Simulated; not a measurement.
# Zn7Se8, r2SCAN: a self-consistent calculation at fixed positions

Program: an electronic-structure code (development build), plane waves with its own PAW datasets. The cell is a crystal's, with a point defect. It was generated, and needn't be a real material.

## Input

Lengths are in Å, energies in eV and positions fractional. Keys for the starting density, mixing and convergence are left out.

```yaml
crystal:
  lattice:
    - [0.0, 5.71969365, 5.71969365]
    - [5.71969365, 0.0, 5.71969365]
    - [5.71969365, 5.71969365, 0.0]
  atoms:
    - { symbol: Zn, position: [0.0, 0.0, 0.5] }
    - { symbol: Zn, position: [0.0, 0.5, 0.0] }
    - { symbol: Zn, position: [0.0, 0.5, 0.5] }
    - { symbol: Zn, position: [0.5, 0.0, 0.0] }
    - { symbol: Zn, position: [0.5, 0.0, 0.5] }
    - { symbol: Zn, position: [0.5, 0.5, 0.0] }
    - { symbol: Zn, position: [0.5, 0.5, 0.5] }
    - { symbol: Se, position: [0.127996827, 0.127996827, 0.127996827], spin: 0.25 }
    - { symbol: Se, position: [0.127996827, 0.127996827, 0.616009519], spin: 0.25 }
    - { symbol: Se, position: [0.127996827, 0.616009519, 0.127996827], spin: 0.25 }
    - { symbol: Se, position: [0.125, 0.625, 0.625] }
    - { symbol: Se, position: [0.616009519, 0.127996827, 0.127996827], spin: 0.25 }
    - { symbol: Se, position: [0.625, 0.125, 0.625] }
    - { symbol: Se, position: [0.625, 0.625, 0.125] }
    - { symbol: Se, position: [0.625, 0.625, 0.625] }
kpoints:
  mp_grid: { grid: [3, 3, 3], shift: [0.0, 0.0, 0.0] }
magnetization:
  spin_polarized: true
scf:
  occupations: { method: fermi_dirac, width: 0.0185 }
hamiltonian:
  pseudopotentials: { kind: paw }
  xc: r2scan
basis:
  ecutwfc: 500
total_charge: -1
```

## Result

- Free energy: -67108.9584 eV per cell, -4473.9306 eV per atom (its zero depends on the PAW datasets)
- Energy extrapolated to zero smearing: -67108.9541 eV per cell
- Valence electrons: 213
- k-points at the start of the run: 4
- Spin: collinear

Electrons near each atom are the smooth valence density's integral over a sphere (radii in Å: Zn 1.40, Se 1.40). The spheres may overlap, only waves up to 11 Å⁻¹ are summed, and the values aren't ionic charges. The spin moments are the program's own, from other spheres that don't overlap.

| Atom | Electrons | Spin moment, μB |
|---|---|---|
| Zn 1 | 11.30 | 0.00 |
| Zn 2 | 11.30 | 0.00 |
| Zn 3 | 11.30 | 0.00 |
| Zn 4 | 11.30 | 0.00 |
| Zn 5 | 11.30 | 0.00 |
| Zn 6 | 11.30 | 0.00 |
| Zn 7 | 11.29 | 0.00 |
| Se 8 | 15.08 | 0.15 |
| Se 9 | 15.08 | 0.15 |
| Se 10 | 15.08 | 0.15 |
| Se 11 | 15.18 | 0.01 |
| Se 12 | 15.08 | 0.15 |
| Se 13 | 15.18 | 0.01 |
| Se 14 | 15.18 | 0.01 |
| Se 15 | 15.18 | 0.01 |

Long-wave Fourier components of the smooth valence density, as its integral over the cell times exp(-iG·r), in electrons:

| h k l | d, Å | Re | Im |
|---|---|---|---|
| 0 1 0 | 6.604 | -11.9 | -1.30 |
| 1 0 0 | 6.604 | -11.9 | -1.30 |
| 1 1 1 | 6.604 | -11.9 | 1.30 |
| 0 0 1 | 6.604 | -11.9 | -1.30 |
| 0 1 1 | 5.720 | -12.7 | 0.00 |
| 1 0 1 | 5.720 | -12.7 | 0.00 |
| 1 1 0 | 5.720 | -12.7 | 0.00 |
| 1 2 1 | 4.044 | -9.41 | 0.00 |
| 2 1 1 | 4.044 | -9.41 | 0.00 |
| 0 1 -1 | 4.044 | -9.41 | 0.00 |
| 1 0 -1 | 4.044 | -9.41 | 0.00 |
| 1 1 2 | 4.044 | -9.41 | 0.00 |
| 1 -1 0 | 4.044 | -9.41 | 0.00 |
| 0 1 2 | 3.449 | -9.20 | 0.45 |

This state isn't known to be the ground state.
